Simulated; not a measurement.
# O6Pb2TeMg, a composed functional: a self-consistent calculation at fixed positions

Program: an electronic-structure code (development build), plane waves with its own PAW datasets. The cell matches entry 1008899 of the Crystallography Open Database, at 1.024 times its volume per atom.

## Input

Lengths are in Å, energies in eV and positions fractional. Keys for the starting density, mixing and convergence are left out.

```yaml
crystal:
  lattice:
    - [0.0, 4.023807, 4.023807]
    - [4.023807, 0.0, 4.023807]
    - [4.023807, 4.023807, 0.0]
  atoms:
    - { symbol: O, position: [0.7393, 0.2607, 0.2607] }
    - { symbol: O, position: [0.2607, 0.7393, 0.2607] }
    - { symbol: O, position: [0.2607, 0.7393, 0.7393] }
    - { symbol: O, position: [0.7393, 0.2607, 0.7393] }
    - { symbol: O, position: [0.2607, 0.2607, 0.7393] }
    - { symbol: O, position: [0.7393, 0.7393, 0.2607] }
    - { symbol: Pb, position: [0.25, 0.25, 0.25] }
    - { symbol: Pb, position: [0.75, 0.75, 0.75] }
    - { symbol: Te, position: [0.5, 0.5, 0.5] }
    - { symbol: Mg, position: [0.0, 0.0, 0.0] }
kpoints:
  mp_grid: { grid: [4, 4, 4], shift: [0.0, 0.0, 0.0] }
magnetization:
  spin_polarized: false
scf:
  occupations: { method: fermi_dirac, width: 0.0885 }
  lower_state_search: "off"
hamiltonian:
  pseudopotentials: { kind: paw }
  xc: { exchange: r2scan, correlation: pbe }
basis:
  ecutwfc: 500
```

## Result

- Free energy: -36171.7100 eV per cell, -3617.1710 eV per atom (its zero depends on the PAW datasets)
- Energy extrapolated to zero smearing: -36171.7100 eV per cell
- Valence electrons: 90
- k-points at the start of the run: 8
- Spin: not polarised

Electrons near each atom are the smooth valence density's integral over a sphere (radii in Å: O 0.95, Pb 1.40, Te 1.40, Mg 1.40). The spheres may overlap, only waves up to 11 Å⁻¹ are summed, and the values aren't ionic charges.

| Atom | Electrons |
|---|---|
| O 1 | 5.78 |
| O 2 | 5.78 |
| O 3 | 5.78 |
| O 4 | 5.78 |
| O 5 | 5.78 |
| O 6 | 5.78 |
| Pb 7 | 11.71 |
| Pb 8 | 11.71 |
| Te 9 | 15.32 |
| Mg 10 | 9.43 |

Long-wave Fourier components of the smooth valence density, as its integral over the cell times exp(-iG·r), in electrons:

| h k l | d, Å | Re | Im |
|---|---|---|---|
| 0 0 1 | 4.646 | -5.96 | 0.00 |
| 0 1 0 | 4.646 | -5.96 | 0.00 |
| 1 0 0 | 4.646 | -5.96 | 0.00 |
| 1 1 1 | 4.646 | -5.96 | 0.00 |
| 0 1 1 | 4.024 | 10.7 | 0.00 |
| 1 0 1 | 4.024 | 10.7 | 0.00 |
| 1 1 0 | 4.024 | 10.7 | 0.00 |
| 0 1 -1 | 2.845 | 21.0 | 0.00 |
| 1 0 -1 | 2.845 | 21.0 | 0.00 |
| 1 1 2 | 2.845 | 21.0 | 0.00 |
| 1 -1 0 | 2.845 | 21.0 | 0.00 |
| 1 2 1 | 2.845 | 21.0 | 0.00 |
| 2 1 1 | 2.845 | 21.0 | 0.00 |
| 0 1 2 | 2.426 | -0.60 | 0.00 |

This state isn't known to be the ground state.
